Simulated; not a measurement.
# Cu4S2O10, r2SCAN: a self-consistent calculation at fixed positions

Program: an electronic-structure code (development build), plane waves with its own PAW datasets. The cell is a slab in vacuum. It was generated, and needn't be a real material.

## Input

Lengths are in Å, energies in eV and positions fractional. Keys for the starting density, mixing and convergence are left out.

```yaml
crystal:
  lattice:
    - [5.46978, 0.0, 0.0]
    - [1.28747, 6.936082, 0.0]
    - [0.0, 0.0, 20.87491583]
  atoms:
    - { symbol: Cu, position: [0.39241, 0.72662, 0.5811966] }
    - { symbol: Cu, position: [0.663931, 0.881669, 0.47066597] }
    - { symbol: Cu, position: [0.170915, 0.713779, 0.43752561] }
    - { symbol: Cu, position: [0.15966, 0.055778, 0.5008015] }
    - { symbol: S, position: [0.895722, 0.483203, 0.53104369] }
    - { symbol: S, position: [0.429917, 0.298664, 0.40718727] }
    - { symbol: O, position: [0.084604, 0.510819, 0.57402185] }
    - { symbol: O, position: [0.696011, 0.944757, 0.58395015] }
    - { symbol: O, position: [0.384334, 0.481847, 0.43319491] }
    - { symbol: O, position: [0.951467, 0.292317, 0.50708344] }
    - { symbol: O, position: [0.373991, 0.825176, 0.49790898] }
    - { symbol: O, position: [0.962866, 0.948469, 0.44189751] }
    - { symbol: O, position: [0.660742, 0.49693, 0.56482558] }
    - { symbol: O, position: [0.456969, 0.153303, 0.45896823] }
    - { symbol: O, position: [0.114145, 0.96006, 0.59281273] }
    - { symbol: O, position: [0.868582, 0.624332, 0.48189751] }
kpoints:
  mp_grid: { grid: [4, 3, 1], shift: [0.5, 0.0, 0.0] }
magnetization:
  spin_polarized: false
scf:
  occupations: { method: fermi_dirac, width: 0.139 }
  lower_state_search: "off"
hamiltonian:
  pseudopotentials: { kind: paw }
  xc: r2scan
efield:
  axis: 3
  dipole_correction: true
  amplitude: -0.097
basis:
  ecutwfc: 500
```

## Result

- Free energy: -34001.6543 eV per cell, -2125.1034 eV per atom (its zero depends on the PAW datasets)
- Energy extrapolated to zero smearing: -34001.2781 eV per cell
- Valence electrons: 148
- k-points at the start of the run: 6
- Spin: not polarised

Electrons near each atom are the smooth valence density's integral over a sphere (radii in Å: Cu 1.40, S 1.32, O 0.95). The spheres may overlap, only waves up to 11 Å⁻¹ are summed, and the values aren't ionic charges.

| Atom | Electrons |
|---|---|
| Cu 1 | 18.51 |
| Cu 2 | 19.21 |
| Cu 3 | 19.28 |
| Cu 4 | 19.46 |
| S 5 | 11.32 |
| S 6 | 7.97 |
| O 7 | 6.04 |
| O 8 | 5.20 |
| O 9 | 6.10 |
| O 10 | 6.11 |
| O 11 | 5.78 |
| O 12 | 5.69 |
| O 13 | 6.00 |
| O 14 | 5.94 |
| O 15 | 5.33 |
| O 16 | 6.13 |

Long-wave Fourier components of the smooth valence density, as its integral over the cell times exp(-iG·r), in electrons:

| h k l | d, Å | Re | Im |
|---|---|---|---|
| 0 0 1 | 20.875 | -137 | 1.49 |
| 0 0 2 | 10.438 | 109 | -0.82 |
| 0 0 3 | 6.958 | -70.7 | -3.35 |
| 0 1 0 | 6.936 | 16.6 | 39.2 |
| 0 1 1 | 6.582 | -20.7 | -37.1 |
| 0 1 -1 | 6.582 | -12.7 | -34.3 |
| 0 1 2 | 5.777 | 22.4 | 29.5 |
| 0 1 -2 | 5.777 | 12.0 | 22.2 |
| 1 0 0 | 5.378 | 0.17 | -23.2 |
| 0 0 4 | 5.219 | 32.0 | 11.0 |
| 1 0 1 | 5.208 | -2.94 | 18.7 |
| 1 0 -1 | 5.208 | 0.25 | 22.4 |
| 0 1 3 | 4.912 | -20.4 | -19.0 |
| 0 1 -3 | 4.912 | -15.8 | -4.64 |

This state isn't known to be the ground state.
